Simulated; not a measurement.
# Ir4B4Y2, PBE +U: a self-consistent calculation at fixed positions

Program: an electronic-structure code (development build), plane waves with its own PAW datasets. The cell matches entry 1510721 of the Crystallography Open Database, at 0.979 times its volume per atom.

## Input

Lengths are in Å, energies in eV and positions fractional. Keys for the starting density, mixing and convergence are left out.

```yaml
crystal:
  lattice:
    - [0.0, 4.5906014, 2.85503933]
    - [5.37746236, 0.0, 2.85503933]
    - [5.37746236, 4.5906014, 0.0]
  atoms:
    - { symbol: Ir, position: [0.75237, 0.49763, 0.49763], spin: 1.0 }
    - { symbol: Ir, position: [0.49763, 0.75237, 0.75237], spin: 1.0 }
    - { symbol: Ir, position: [0.24763, 0.50237, 0.50237], spin: 1.0 }
    - { symbol: Ir, position: [0.50237, 0.24763, 0.24763], spin: 1.0 }
    - { symbol: B, position: [0.446, 0.804, 0.446] }
    - { symbol: B, position: [0.804, 0.446, 0.804] }
    - { symbol: B, position: [0.554, 0.196, 0.554] }
    - { symbol: B, position: [0.196, 0.554, 0.196] }
    - { symbol: "Y", position: [0.125, 0.125, 0.125] }
    - { symbol: "Y", position: [0.875, 0.875, 0.875] }
kpoints:
  mp_grid: { grid: [4, 4, 4], shift: [0.5, 0.0, 0.5] }
magnetization:
  spin_polarized: true
scf:
  occupations: { method: methfessel_paxton, width: 0.1172 }
  lower_state_search: "off"
hamiltonian:
  pseudopotentials: { kind: paw }
  xc: pbe
  hubbard:
    projectors: all-electron-ortho-atomic
    sites: [{ species: Ir, l: d, u_eff: 1.93 }]
basis:
  ecutwfc: 420
```

## Result

- Free energy: -56063.0308 eV per cell, -5606.3031 eV per atom (its zero depends on the PAW datasets)
- Energy extrapolated to zero smearing: -56063.0307 eV per cell
- Valence electrons: 102
- k-points at the start of the run: 15
- Spin: collinear, with every site's spin moment under 0.01 μB

Electrons near each atom are the smooth valence density's integral over a sphere (radii in Å: Ir 1.40, B 1.15, Y 1.40). The spheres may overlap, only waves up to 11 Å⁻¹ are summed, and the values aren't ionic charges.

| Atom | Electrons |
|---|---|
| Ir 1 | 16.63 |
| Ir 2 | 16.63 |
| Ir 3 | 16.63 |
| Ir 4 | 16.63 |
| B 5 | 3.29 |
| B 6 | 3.29 |
| B 7 | 3.29 |
| B 8 | 3.29 |
| Y 9 | 8.86 |
| Y 10 | 8.86 |

Long-wave Fourier components of the smooth valence density, as its integral over the cell times exp(-iG·r), in electrons:

| h k l | d, Å | Re | Im |
|---|---|---|---|
| 0 0 1 | 4.420 | -18.0 | 0.00 |
| 0 1 0 | 4.420 | -18.0 | 0.00 |
| 1 0 0 | 4.420 | -18.0 | 0.00 |
| 1 1 1 | 4.420 | 18.0 | 0.00 |
| 1 1 2 | 3.491 | -6.49 | 0.00 |
| 1 -1 0 | 3.491 | 6.49 | 0.00 |
| 0 1 2 | 2.883 | -25.6 | 0.00 |
| 0 2 1 | 2.883 | -25.6 | 0.00 |
| 1 2 2 | 2.883 | -25.6 | 0.00 |
| 1 -1 -1 | 2.883 | 25.6 | 0.00 |
| 0 2 2 | 2.689 | 21.5 | 0.00 |
| 1 0 2 | 2.616 | 7.82 | 0.00 |
| 1 -1 1 | 2.616 | -7.82 | 0.00 |
| 2 0 1 | 2.616 | 7.82 | 0.00 |

This state isn't known to be the ground state.
